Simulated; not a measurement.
# O2Sm2Te, r2SCAN: a self-consistent calculation at fixed positions

Program: an electronic-structure code (development build), plane waves with its own PAW datasets. The cell is strained, with displaced atoms. It was generated, and needn't be a real material.

## Input

Lengths are in Å, energies in eV and positions fractional. Keys for the starting density, mixing and convergence are left out.

```yaml
crystal:
  lattice:
    - [0.133033, 3.950311, 0.081895]
    - [3.872875, 0.133033, -0.011264]
    - [2.020781, 1.91207, -6.526799]
  atoms:
    - { symbol: O, position: [0.226067, 0.723096, 0.484084] }
    - { symbol: O, position: [0.800236, 0.243875, 0.51146] }
    - { symbol: Sm, position: [0.380207, 0.326244, 0.296544] }
    - { symbol: Sm, position: [0.67568, 0.645256, 0.673382] }
    - { symbol: Te, position: [0.007167, 0.005256, 0.018378] }
kpoints:
  mp_grid: { grid: [5, 5, 3], shift: [0.0, 0.0, 0.0] }
magnetization:
  spin_polarized: false
scf:
  occupations: { method: fermi_dirac }
  lower_state_search: standard
hamiltonian:
  pseudopotentials: { kind: paw }
  xc: r2scan
basis:
  ecutwfc: 500
```

## Result

- Free energy: -24647.4014 eV per cell, -4929.4803 eV per atom (its zero depends on the PAW datasets)
- Energy extrapolated to zero smearing: -24647.1859 eV per cell
- Valence electrons: 60
- k-points at the start of the run: 38
- Spin: not polarised

Electrons near each atom are the smooth valence density's integral over a sphere (radii in Å: O 0.95, Sm 1.40, Te 1.40). The spheres may overlap, only waves up to 11 Å⁻¹ are summed, and the values aren't ionic charges.

| Atom | Electrons |
|---|---|
| O 1 | 5.73 |
| O 2 | 5.74 |
| Sm 3 | 13.69 |
| Sm 4 | 13.79 |
| Te 5 | 14.23 |

Long-wave Fourier components of the smooth valence density, as its integral over the cell times exp(-iG·r), in electrons:

| h k l | d, Å | Re | Im |
|---|---|---|---|
| 0 0 1 | 6.558 | -7.67 | -2.77 |
| 1 0 0 | 3.817 | 1.33 | 1.49 |
| 1 0 1 | 3.733 | -2.81 | -0.69 |
| 0 1 1 | 3.716 | 0.88 | -3.66 |
| 0 1 0 | 3.701 | -0.56 | -1.46 |
| 0 0 2 | 3.279 | 6.21 | -4.62 |
| 1 0 -1 | 2.989 | 24.2 | -3.67 |
| 0 1 2 | 2.907 | 22.5 | 1.82 |
| 0 1 -1 | 2.885 | 25.3 | 0.64 |
| 1 0 2 | 2.870 | 28.6 | -2.45 |
| 1 1 1 | 2.859 | 17.1 | -1.89 |
| 1 -1 0 | 2.670 | 15.0 | -2.56 |
| 1 1 0 | 2.644 | 11.0 | -0.01 |
| 1 1 2 | 2.598 | 9.17 | -2.72 |

This state isn't known to be the ground state.
